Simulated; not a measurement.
# Mo6Os2, BLYP: a self-consistent calculation at fixed positions

Program: an electronic-structure code (development build), plane waves with its own PAW datasets. The cell matches entry 1522994 of the Crystallography Open Database, at 0.974 times its volume per atom.

## Input

Lengths are in Å, energies in eV and positions fractional. Keys for the starting density, mixing and convergence are left out.

```yaml
crystal:
  lattice:
    - [4.92535, 0.0, 0.0]
    - [0.0, 4.92535, 0.0]
    - [0.0, 0.0, 4.92535]
  atoms:
    - { symbol: Mo, position: [0.25, 0.0, 0.5] }
    - { symbol: Mo, position: [0.5, 0.75, 0.0] }
    - { symbol: Mo, position: [0.75, 0.0, 0.5] }
    - { symbol: Mo, position: [0.5, 0.25, 0.0] }
    - { symbol: Mo, position: [0.0, 0.5, 0.75] }
    - { symbol: Mo, position: [0.0, 0.5, 0.25] }
    - { symbol: Os, position: [0.0, 0.0, 0.0] }
    - { symbol: Os, position: [0.5, 0.5, 0.5] }
kpoints:
  mp_grid: { grid: [4, 4, 4], shift: [0.5, 0.5, 0.5] }
magnetization:
  spin_polarized: false
scf:
  occupations: { method: cold, width: 0.2153 }
  lower_state_search: "off"
hamiltonian:
  pseudopotentials: { kind: paw }
  xc: blyp
basis:
  ecutwfc: 420
```

## Result

- Free energy: -52632.9060 eV per cell, -6579.1133 eV per atom (its zero depends on the PAW datasets)
- Energy extrapolated to zero smearing: -52632.9275 eV per cell
- Valence electrons: 116
- k-points at the start of the run: 4
- Spin: not polarised

Electrons near each atom are the smooth valence density's integral over a sphere (radii in Å: Mo 1.40, Os 1.40). The spheres may overlap, only waves up to 11 Å⁻¹ are summed, and the values aren't ionic charges.

| Atom | Electrons |
|---|---|
| Mo 1 | 13.04 |
| Mo 2 | 13.04 |
| Mo 3 | 13.04 |
| Mo 4 | 13.04 |
| Mo 5 | 13.04 |
| Mo 6 | 13.04 |
| Os 7 | 15.16 |
| Os 8 | 15.16 |

Long-wave Fourier components of the smooth valence density, as its integral over the cell times exp(-iG·r), in electrons:

| h k l | d, Å | Re | Im |
|---|---|---|---|
| 0 1 1 | 3.483 | 3.04 | 0.00 |
| 0 1 -1 | 3.483 | 3.04 | 0.00 |
| 1 0 1 | 3.483 | 3.04 | 0.00 |
| 1 0 -1 | 3.483 | 3.04 | 0.00 |
| 1 1 0 | 3.483 | 3.04 | 0.00 |
| 1 -1 0 | 3.483 | 3.04 | 0.00 |
| 0 0 2 | 2.463 | 26.7 | 0.00 |
| 0 2 0 | 2.463 | 26.7 | 0.00 |
| 2 0 0 | 2.463 | 26.7 | 0.00 |
| 0 1 2 | 2.203 | 20.5 | 0.00 |
| 0 1 -2 | 2.203 | 20.5 | 0.00 |
| 0 2 1 | 2.203 | -20.5 | 0.00 |
| 0 2 -1 | 2.203 | -20.5 | 0.00 |
| 1 0 2 | 2.203 | -20.5 | 0.00 |

This state isn't known to be the ground state.
